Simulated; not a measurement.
# H2, Hartree-Fock: a self-consistent calculation at fixed positions

Program: an electronic-structure code (development build), plane waves with its own PAW datasets. The cell is a crystal's, with a point defect. It was generated, and needn't be a real material.

## Input

Lengths are in Å, energies in eV and positions fractional. Keys for the starting density, mixing and convergence are left out.

```yaml
crystal:
  lattice:
    - [0.033334, 2.645869, 2.610683]
    - [2.786538, 0.001137, 2.64288]
    - [2.791692, 2.68322, -0.004017]
  atoms:
    - { symbol: H, position: [0.282593, 0.283321, 0.24303] }
    - { symbol: H, position: [0.725973, 0.78537, 0.735209] }
kpoints:
  mp_grid: { grid: [4, 4, 4], shift: [0, 0, 0] }
magnetization:
  spin_polarized: false
scf:
  occupations: { method: fermi_dirac, width: 0.032 }
hamiltonian:
  pseudopotentials: { kind: paw }
  xc: hf
basis:
  ecutwfc: 420
```

## Result

The hybrid ran on the mesh above. Its free energy and density were then corrected to a 6×6×6 mesh, by adding the change that a PBE run showed between the two meshes.

- Free energy: -23.9843 eV per cell, -11.9922 eV per atom (its zero depends on the PAW datasets)
- Valence electrons: 2
- k-points at the start of the run: 36
- Spin: not polarised

Electrons near each atom are the smooth valence density's integral over a sphere (radii in Å: H 0.66). The spheres may overlap, only waves up to 11 Å⁻¹ are summed, and the values aren't ionic charges.

| Atom | Electrons |
|---|---|
| H 1 | 0.33 |
| H 2 | 0.33 |

Long-wave Fourier components of the smooth valence density, as its integral over the cell times exp(-iG·r), in electrons:

| h k l | d, Å | Re | Im |
|---|---|---|---|
| 0 0 1 | 3.120 | -0.03 | 0.00 |
| 1 1 1 | 3.112 | 0.29 | -0.05 |
| 1 0 0 | 3.062 | -0.27 | 0.01 |
| 0 1 1 | 2.772 | -0.82 | 0.12 |
| 1 0 1 | 2.664 | -0.73 | -0.03 |
| 1 1 0 | 2.628 | -0.70 | 0.17 |
| 1 1 2 | 1.935 | 0.42 | -0.04 |
| 1 2 1 | 1.917 | 0.38 | -0.16 |
| 1 -1 0 | 1.907 | 0.41 | 0.08 |
| 1 0 -1 | 1.897 | 0.41 | -0.04 |
| 0 1 -1 | 1.884 | 0.38 | -0.11 |
| 2 1 1 | 1.858 | 0.34 | -0.07 |
| 1 2 2 | 1.666 | -0.08 | 0.03 |
| 1 -1 -1 | 1.643 | 0.07 | 0.01 |

This state isn't known to be the ground state.
